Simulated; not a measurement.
# Br6B2, a composed functional: a self-consistent calculation at fixed positions

Program: an electronic-structure code (development build), plane waves with its own PAW datasets. The cell is a crystal's, with a point defect. It was generated, and needn't be a real material.

## Input

Lengths are in Å, energies in eV and positions fractional. Keys for the starting density, mixing and convergence are left out.

```yaml
crystal:
  lattice:
    - [6.514281, -0.018204, 0.007302]
    - [-3.272906, 5.587562, -0.053652]
    - [0.007824, -0.061864, 6.936971]
  atoms:
    - { symbol: Br, position: [0.342653, 0.993739, 0.249981] }
    - { symbol: Br, position: [0.337102, 0.333795, 0.746068] }
    - { symbol: B, position: [0.999191, 0.335923, 0.244421] }
    - { symbol: Br, position: [0.663911, 0.00064, 0.74456] }
    - { symbol: Br, position: [0.663539, 0.663642, 0.254299] }
    - { symbol: Br, position: [0.013551, 0.673569, 0.753655] }
    - { symbol: B, position: [0.337033, 0.670971, 0.249873] }
    - { symbol: Br, position: [0.68037, 0.340797, 0.749209] }
kpoints:
  mp_grid: { grid: [3, 3, 3], shift: [0.0, 0.0, 0.0] }
magnetization:
  spin_polarized: false
scf:
  occupations: { method: cold, width: 0.0123 }
  lower_state_search: "off"
hamiltonian:
  pseudopotentials: { kind: paw }
  xc: { exchange: r2scan, correlation: pbe }
basis:
  ecutwfc: 500
```

## Result

- Free energy: -17059.1537 eV per cell, -2132.3942 eV per atom (its zero depends on the PAW datasets)
- Energy extrapolated to zero smearing: -17059.1537 eV per cell
- Valence electrons: 48
- k-points at the start of the run: 14
- Spin: not polarised

Electrons near each atom are the smooth valence density's integral over a sphere (radii in Å: Br 1.40, B 1.15). The spheres may overlap, only waves up to 11 Å⁻¹ are summed, and the values aren't ionic charges.

| Atom | Electrons |
|---|---|
| Br 1 | 6.10 |
| Br 2 | 6.22 |
| B 3 | 1.92 |
| Br 4 | 6.27 |
| Br 5 | 6.07 |
| Br 6 | 6.28 |
| B 7 | 2.35 |
| Br 8 | 6.69 |

Long-wave Fourier components of the smooth valence density, as its integral over the cell times exp(-iG·r), in electrons:

| h k l | d, Å | Re | Im |
|---|---|---|---|
| 0 0 1 | 6.936 | -0.31 | 6.57 |
| 1 -1 0 | 5.639 | -3.01 | -5.02 |
| 1 0 0 | 5.612 | -7.20 | 2.58 |
| 0 1 0 | 5.578 | -2.03 | 0.65 |
| 1 -1 1 | 4.399 | 3.03 | -2.67 |
| 0 1 -1 | 4.385 | -7.85 | 2.70 |
| 1 0 -1 | 4.378 | 5.28 | -2.19 |
| 1 -1 -1 | 4.352 | -3.48 | 2.37 |
| 1 0 1 | 4.348 | -4.48 | 1.85 |
| 0 1 1 | 4.309 | 7.53 | -2.56 |
| 0 0 2 | 3.468 | -23.9 | -0.21 |
| 2 -1 0 | 3.257 | -4.57 | -1.73 |
| 1 -2 0 | 3.237 | -4.94 | 2.01 |
| 1 1 0 | 3.222 | -3.50 | 1.88 |

This state isn't known to be the ground state.
